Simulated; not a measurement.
# CdK2, a composed functional: a self-consistent calculation at fixed positions

Program: an electronic-structure code (development build), plane waves with its own PAW datasets. The cell is a known structure type with other elements put in, at an estimated volume. It was generated, and needn't be a real material.

## Input

Lengths are in Å, energies in eV and positions fractional. Keys for the starting density, mixing and convergence are left out.

```yaml
crystal:
  lattice:
    - [0.0, 3.581982, 3.581982]
    - [3.581982, 0.0, 3.581982]
    - [3.581982, 3.581982, 0.0]
  atoms:
    - { symbol: Cd, position: [0.0, 0.0, 0.0] }
    - { symbol: K, position: [0.25, 0.25, 0.25] }
    - { symbol: K, position: [0.75, 0.75, 0.75] }
kpoints:
  mp_grid: { grid: [4, 4, 4], shift: [0.0, 0.0, 0.0] }
magnetization:
  spin_polarized: false
scf:
  occupations: { method: fermi_dirac, width: 0.0141 }
  lower_state_search: "off"
hamiltonian:
  pseudopotentials: { kind: paw }
  xc: { exchange: { pbe: 0.62, rpbe: 0.38 }, correlation: lda }
basis:
  ecutwfc: 420
```

## Result

- Free energy: -11430.3215 eV per cell, -3810.1072 eV per atom (its zero depends on the PAW datasets)
- Energy extrapolated to zero smearing: -11430.3197 eV per cell
- Valence electrons: 38
- k-points at the start of the run: 8
- Spin: not polarised

Electrons near each atom are the smooth valence density's integral over a sphere (radii in Å: Cd 1.40, K 1.40). The spheres may overlap, only waves up to 11 Å⁻¹ are summed, and the values aren't ionic charges.

| Atom | Electrons |
|---|---|
| Cd 1 | 18.90 |
| K 2 | 7.96 |
| K 3 | 7.96 |

Long-wave Fourier components of the smooth valence density, as its integral over the cell times exp(-iG·r), in electrons:

| h k l | d, Å | Re | Im |
|---|---|---|---|
| 0 0 1 | 4.136 | 16.0 | 0.00 |
| 0 1 0 | 4.136 | 16.0 | 0.00 |
| 1 0 0 | 4.136 | 16.0 | 0.00 |
| 1 1 1 | 4.136 | 16.0 | 0.00 |
| 0 1 1 | 3.582 | 3.47 | 0.00 |
| 1 0 1 | 3.582 | 3.47 | 0.00 |
| 1 1 0 | 3.582 | 3.47 | 0.00 |
| 0 1 -1 | 2.533 | 20.3 | 0.00 |
| 1 0 -1 | 2.533 | 20.3 | 0.00 |
| 1 1 2 | 2.533 | 20.3 | 0.00 |
| 1 2 1 | 2.533 | 20.3 | 0.00 |
| 1 -1 0 | 2.533 | 20.3 | 0.00 |
| 2 1 1 | 2.533 | 20.3 | 0.00 |
| 0 1 2 | 2.160 | 10.1 | 0.00 |

This state isn't known to be the ground state.
